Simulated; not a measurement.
# K2La2Ti2O8, r2SCAN: a self-consistent calculation at fixed positions

Program: an electronic-structure code (development build), plane waves with its own PAW datasets. The cell is strained, with displaced atoms. It was generated, and needn't be a real material.

## Input

Lengths are in Å, energies in eV and positions fractional. Keys for the starting density, mixing and convergence are left out.

```yaml
crystal:
  lattice:
    - [3.849938, 0.077681, 0.027567]
    - [0.077681, 3.802681, -0.012548]
    - [0.096658, -0.043997, 13.097278]
  atoms:
    - { symbol: K, position: [0.22347, 0.244902, 0.589214] }
    - { symbol: K, position: [0.74534, 0.719762, 0.413458] }
    - { symbol: La, position: [0.232842, 0.289947, 0.901907] }
    - { symbol: La, position: [0.70063, 0.743027, 0.111799] }
    - { symbol: Ti, position: [0.75556, 0.773512, 0.749724] }
    - { symbol: Ti, position: [0.254733, 0.263377, 0.255682] }
    - { symbol: O, position: [0.749442, 0.254335, 0.769344] }
    - { symbol: O, position: [0.231466, 0.713709, 0.777682] }
    - { symbol: O, position: [0.280509, 0.774781, 0.243923] }
    - { symbol: O, position: [0.710918, 0.276166, 0.230495] }
    - { symbol: O, position: [0.206022, 0.318134, 0.390153] }
    - { symbol: O, position: [0.803098, 0.797497, 0.599174] }
    - { symbol: O, position: [0.211495, 0.299349, 0.071576] }
    - { symbol: O, position: [0.701292, 0.75172, 0.951521] }
kpoints:
  mp_grid: { grid: [5, 5, 2], shift: [0.5, 0.5, 0.5] }
magnetization:
  spin_polarized: false
scf:
  occupations: { method: methfessel_paxton, width: 0.1194 }
  lower_state_search: "off"
hamiltonian:
  pseudopotentials: { kind: paw }
  xc: r2scan
basis:
  ecutwfc: 500
```

## Result

- Free energy: -25193.7719 eV per cell, -1799.5551 eV per atom (its zero depends on the PAW datasets)
- Energy extrapolated to zero smearing: -25193.7719 eV per cell
- Valence electrons: 112
- k-points at the start of the run: 25
- Spin: not polarised

Electrons near each atom are the smooth valence density's integral over a sphere (radii in Å: K 1.40, La 1.40, Ti 1.40, O 0.95). The spheres may overlap, only waves up to 11 Å⁻¹ are summed, and the values aren't ionic charges.

| Atom | Electrons |
|---|---|
| K 1 | 7.94 |
| K 2 | 7.98 |
| La 3 | 8.31 |
| La 4 | 8.45 |
| Ti 5 | 11.85 |
| Ti 6 | 12.51 |
| O 7 | 5.81 |
| O 8 | 5.81 |
| O 9 | 5.84 |
| O 10 | 5.86 |
| O 11 | 5.73 |
| O 12 | 5.62 |
| O 13 | 5.71 |
| O 14 | 5.73 |

Long-wave Fourier components of the smooth valence density, as its integral over the cell times exp(-iG·r), in electrons:

| h k l | d, Å | Re | Im |
|---|---|---|---|
| 0 0 1 | 13.096 | 5.35 | -1.84 |
| 0 0 2 | 6.548 | -20.6 | 0.67 |
| 0 0 3 | 4.365 | -1.34 | 0.69 |
| 1 0 0 | 3.847 | 0.87 | -0.38 |
| 0 1 0 | 3.800 | -5.54 | 0.37 |
| 1 0 1 | 3.706 | -17.8 | 4.41 |
| 1 0 -1 | 3.677 | 9.10 | -4.53 |
| 0 1 -1 | 3.657 | 11.1 | -3.52 |
| 0 1 1 | 3.643 | -14.4 | 3.73 |
| 1 0 2 | 3.339 | 5.68 | 0.37 |
| 0 1 -2 | 3.297 | -1.88 | 5.74 |
| 1 0 -2 | 3.296 | -1.51 | 1.32 |
| 0 1 2 | 3.277 | -0.12 | -3.08 |
| 0 0 4 | 3.274 | 9.63 | -3.05 |

This state isn't known to be the ground state.
